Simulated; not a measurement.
# LiMo, PBE: a self-consistent calculation at fixed positions

Program: an electronic-structure code (development build), plane waves with its own PAW datasets. The cell is a known structure type with other elements put in, at an estimated volume. It was generated, and needn't be a real material.

## Input

Lengths are in Å, energies in eV and positions fractional. Keys for the starting density, mixing and convergence are left out.

```yaml
crystal:
  lattice:
    - [0.0, 2.147628, 2.147628]
    - [2.147628, 0.0, 2.147628]
    - [2.147628, 2.147628, 0.0]
  atoms:
    - { symbol: Li, position: [0.0, 0.0, 0.0] }
    - { symbol: Mo, position: [0.5, 0.5, 0.5] }
kpoints:
  mp_grid: { grid: [7, 7, 7], shift: [0.0, 0.0, 0.0] }
magnetization:
  spin_polarized: false
scf:
  occupations: { method: fermi_dirac }
  lower_state_search: "off"
hamiltonian:
  pseudopotentials: { kind: paw }
  xc: pbe
basis:
  ecutwfc: 420
```

## Result

- Free energy: -5156.7233 eV per cell, -2578.3616 eV per atom (its zero depends on the PAW datasets)
- Energy extrapolated to zero smearing: -5156.6905 eV per cell
- Valence electrons: 17
- k-points at the start of the run: 20
- Spin: not polarised

Electrons near each atom are the smooth valence density's integral over a sphere (radii in Å: Li 1.40, Mo 1.40). The spheres may overlap, only waves up to 11 Å⁻¹ are summed, and the values aren't ionic charges.

| Atom | Electrons |
|---|---|
| Li 1 | 5.77 |
| Mo 2 | 13.06 |

Long-wave Fourier components of the smooth valence density, as its integral over the cell times exp(-iG·r), in electrons:

| h k l | d, Å | Re | Im |
|---|---|---|---|
| 0 1 0 | 2.480 | -4.43 | 0.00 |
| 1 0 0 | 2.480 | -4.43 | 0.00 |
| 1 1 1 | 2.480 | -4.43 | 0.00 |
| 0 0 1 | 2.480 | -4.43 | 0.00 |
| 0 1 1 | 2.148 | 6.46 | 0.00 |
| 1 0 1 | 2.148 | 6.46 | 0.00 |
| 1 1 0 | 2.148 | 6.46 | 0.00 |
| 0 1 -1 | 1.519 | 3.51 | 0.00 |
| 1 0 -1 | 1.519 | 3.51 | 0.00 |
| 1 1 2 | 1.519 | 3.51 | 0.00 |
| 1 2 1 | 1.519 | 3.51 | 0.00 |
| 1 -1 0 | 1.519 | 3.51 | 0.00 |
| 2 1 1 | 1.519 | 3.51 | 0.00 |
| 0 2 1 | 1.295 | -0.25 | 0.00 |

This state isn't known to be the ground state.
